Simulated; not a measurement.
# Ru4Te8, PBE: a self-consistent calculation at fixed positions

Program: an electronic-structure code (development build), plane waves with its own PAW datasets. The cell is a slab in vacuum. It was generated, and needn't be a real material.

## Input

Lengths are in Å, energies in eV and positions fractional. Keys for the starting density, mixing and convergence are left out.

```yaml
crystal:
  lattice:
    - [8.468462, 0.0, 0.0]
    - [0.0257, -4.068437, 0.0]
    - [0.0, 0.0, 23.05116759]
  atoms:
    - { symbol: Ru, position: [0.293425, 0.027548, 0.44423604] }
    - { symbol: Ru, position: [0.712417, 0.018125, 0.63370553] }
    - { symbol: Ru, position: [0.811305, 0.533043, 0.45040633] }
    - { symbol: Ru, position: [0.207291, 0.575223, 0.62431764] }
    - { symbol: Te, position: [0.751909, 0.043688, 0.3728475] }
    - { symbol: Te, position: [0.167989, 0.997839, 0.5656924] }
    - { symbol: Te, position: [0.393032, 0.987809, 0.34142908] }
    - { symbol: Te, position: [0.848808, 0.025443, 0.52578225] }
    - { symbol: Te, position: [0.091295, 0.531006, 0.43673616] }
    - { symbol: Te, position: [0.532148, 0.461489, 0.60191937] }
    - { symbol: Te, position: [0.481073, 0.495835, 0.47616359] }
    - { symbol: Te, position: [0.89847, 0.491336, 0.65857092] }
kpoints:
  mp_grid: { grid: [2, 5, 1], shift: [0.5, 0.0, 0.0] }
magnetization:
  spin_polarized: false
scf:
  occupations: { method: fermi_dirac }
hamiltonian:
  pseudopotentials: { kind: paw }
  xc: pbe
basis:
  ecutwfc: 420
```

## Result

- Free energy: -79351.8101 eV per cell, -6612.6508 eV per atom (its zero depends on the PAW datasets)
- Energy extrapolated to zero smearing: -79351.6884 eV per cell
- Valence electrons: 192
- k-points at the start of the run: 5
- Spin: not polarised

Electrons near each atom are the smooth valence density's integral over a sphere (radii in Å: Ru 1.40, Te 1.40). The spheres may overlap, only waves up to 11 Å⁻¹ are summed, and the values aren't ionic charges.

| Atom | Electrons |
|---|---|
| Ru 1 | 15.22 |
| Ru 2 | 15.18 |
| Ru 3 | 15.26 |
| Ru 4 | 15.29 |
| Te 5 | 14.00 |
| Te 6 | 14.38 |
| Te 7 | 14.00 |
| Te 8 | 14.12 |
| Te 9 | 14.24 |
| Te 10 | 14.17 |
| Te 11 | 14.10 |
| Te 12 | 14.14 |

Long-wave Fourier components of the smooth valence density, as its integral over the cell times exp(-iG·r), in electrons:

| h k l | d, Å | Re | Im |
|---|---|---|---|
| 0 0 1 | 23.051 | -153 | 11.2 |
| 0 0 2 | 11.526 | 64.3 | -11.8 |
| 1 0 0 | 8.468 | 1.69 | 6.34 |
| 1 0 1 | 7.949 | -10.5 | 9.80 |
| 1 0 -1 | 7.949 | 4.94 | -14.9 |
| 0 0 3 | 7.684 | 14.6 | -1.00 |
| 1 0 2 | 6.824 | 11.2 | -15.6 |
| 1 0 -2 | 6.824 | -0.96 | 5.01 |
| 0 0 4 | 5.763 | -42.8 | 20.8 |
| 1 0 3 | 5.690 | -3.58 | 5.17 |
| 1 0 -3 | 5.690 | -9.66 | 13.6 |
| 1 0 4 | 4.764 | -3.20 | 10.5 |
| 1 0 -4 | 4.764 | 13.8 | -19.7 |
| 0 0 5 | 4.610 | 25.0 | -36.5 |

This state isn't known to be the ground state.
